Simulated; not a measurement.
# Zr2Br2, a composed functional: a self-consistent calculation at fixed positions

Program: an electronic-structure code (development build), plane waves with its own PAW datasets. The cell is a known structure type with other elements put in, at an estimated volume, with no exact symmetry. It was generated, and needn't be a real material.

## Input

Lengths are in Å, energies in eV and positions fractional. Keys for the starting density, mixing and convergence are left out.

```yaml
crystal:
  lattice:
    - [3.54526363, 0.10610933, 0.1156843]
    - [-1.68073812, 2.86533281, -0.10851497]
    - [-1.43299923, 0.76345187, 9.8014146]
  atoms:
    - { symbol: Zr, position: [0.103338, 0.721244, 0.618963] }
    - { symbol: Zr, position: [0.766991, 0.189192, 0.347986] }
    - { symbol: Br, position: [0.44405, 0.741597, 0.166711] }
    - { symbol: Br, position: [0.692586, 0.423289, 0.84557] }
kpoints:
  mp_grid: { grid: [6, 6, 2], shift: [0.5, 0.0, 0.5] }
magnetization:
  spin_polarized: false
scf:
  occupations: { method: fermi_dirac }
  lower_state_search: "off"
hamiltonian:
  pseudopotentials: { kind: paw }
  xc: { exchange: r2scan, correlation: pbesol }
basis:
  ecutwfc: 500
```

## Result

- Free energy: -14004.9204 eV per cell, -3501.2301 eV per atom (its zero depends on the PAW datasets)
- Energy extrapolated to zero smearing: -14004.8962 eV per cell
- Valence electrons: 38
- k-points at the start of the run: 36
- Spin: not polarised

Electrons near each atom are the smooth valence density's integral over a sphere (radii in Å: Zr 1.40, Br 1.40). The spheres may overlap, only waves up to 11 Å⁻¹ are summed, and the values aren't ionic charges.

| Atom | Electrons |
|---|---|
| Zr 1 | 9.80 |
| Zr 2 | 10.08 |
| Br 3 | 6.40 |
| Br 4 | 6.17 |

Long-wave Fourier components of the smooth valence density, as its integral over the cell times exp(-iG·r), in electrons:

| h k l | d, Å | Re | Im |
|---|---|---|---|
| 0 0 1 | 9.856 | -7.69 | -1.75 |
| 0 0 2 | 4.928 | -6.36 | 0.06 |
| 0 0 3 | 3.285 | 3.47 | 4.10 |
| 1 0 0 | 3.105 | 1.59 | 4.31 |
| 1 0 -1 | 3.020 | -9.77 | -3.99 |
| 1 -1 0 | 2.925 | -10.3 | -1.24 |
| 0 1 0 | 2.909 | -1.32 | 1.81 |
| 1 0 1 | 2.907 | -1.56 | 4.17 |
| 1 -1 -1 | 2.906 | -3.83 | -0.65 |
| 0 1 1 | 2.839 | -6.34 | -4.55 |
| 0 1 -1 | 2.744 | 2.61 | 3.55 |
| 1 -1 1 | 2.713 | 13.1 | 2.48 |
| 1 0 -2 | 2.710 | 12.1 | 0.01 |
| 1 -1 -2 | 2.667 | 3.32 | -1.12 |

This state isn't known to be the ground state.
